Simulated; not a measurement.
# FPr2, r2SCAN: a self-consistent calculation at fixed positions

Program: an electronic-structure code (development build), plane waves with its own PAW datasets. The cell is a known structure type with other elements put in, at an estimated volume. It was generated, and needn't be a real material.

## Input

Lengths are in Å, energies in eV and positions fractional. Keys for the starting density, mixing and convergence are left out.

```yaml
crystal:
  lattice:
    - [0.0, 3.10972088, 3.10972088]
    - [3.10972088, 0.0, 3.10972088]
    - [3.10972088, 3.10972088, 0.0]
  atoms:
    - { symbol: F, position: [0.0, 0.0, 0.0], spin: 0.0 }
    - { symbol: Pr, position: [0.25, 0.25, 0.25], spin: 2.0 }
    - { symbol: Pr, position: [0.75, 0.75, 0.75], spin: -2.0 }
kpoints:
  mp_grid: { grid: [5, 5, 5], shift: [0.0, 0.0, 0.0] }
magnetization:
  spin_polarized: true
scf:
  occupations: { method: fermi_dirac }
hamiltonian:
  pseudopotentials: { kind: paw }
  xc: r2scan
basis:
  ecutwfc: 500
```

## Result

- Free energy: -14708.2119 eV per cell, -4902.7373 eV per atom (its zero depends on the PAW datasets)
- Energy extrapolated to zero smearing: -14708.1095 eV per cell
- Valence electrons: 33
- k-points at the start of the run: 63 (the crystal's symmetry wasn't imposed)
- Spin: collinear
- Total spin moment of the cell: about -6.7 μB

Electrons near each atom are the smooth valence density's integral over a sphere (radii in Å: F 0.96, Pr 1.40). The spheres may overlap, only waves up to 11 Å⁻¹ are summed, and the values aren't ionic charges. The spin moments are the program's own, from other spheres that don't overlap.

| Atom | Electrons | Spin moment, μB |
|---|---|---|
| F 1 | 6.75 | -0.07 |
| Pr 2 | 10.81 | -2.64 |
| Pr 3 | 10.81 | -2.64 |

Long-wave Fourier components of the smooth valence density, as its integral over the cell times exp(-iG·r), in electrons:

| h k l | d, Å | Re | Im |
|---|---|---|---|
| 0 0 1 | 3.591 | 5.69 | 0.00 |
| 0 1 0 | 3.591 | 5.69 | 0.00 |
| 1 0 0 | 3.591 | 5.69 | 0.00 |
| 1 1 1 | 3.591 | 5.69 | 0.00 |
| 0 1 1 | 3.110 | -6.40 | 0.00 |
| 1 0 1 | 3.110 | -6.40 | 0.00 |
| 1 1 0 | 3.110 | -6.40 | 0.00 |
| 0 1 -1 | 2.199 | 10.9 | 0.00 |
| 1 0 -1 | 2.199 | 10.9 | 0.00 |
| 1 1 2 | 2.199 | 10.9 | 0.00 |
| 1 2 1 | 2.199 | 10.9 | 0.00 |
| 1 -1 0 | 2.199 | 10.9 | 0.00 |
| 2 1 1 | 2.199 | 10.9 | 0.00 |
| 0 1 2 | 1.875 | 3.70 | 0.00 |

This state isn't known to be the ground state. An open f shell has many self-consistent states, and a run often ends in a higher one.
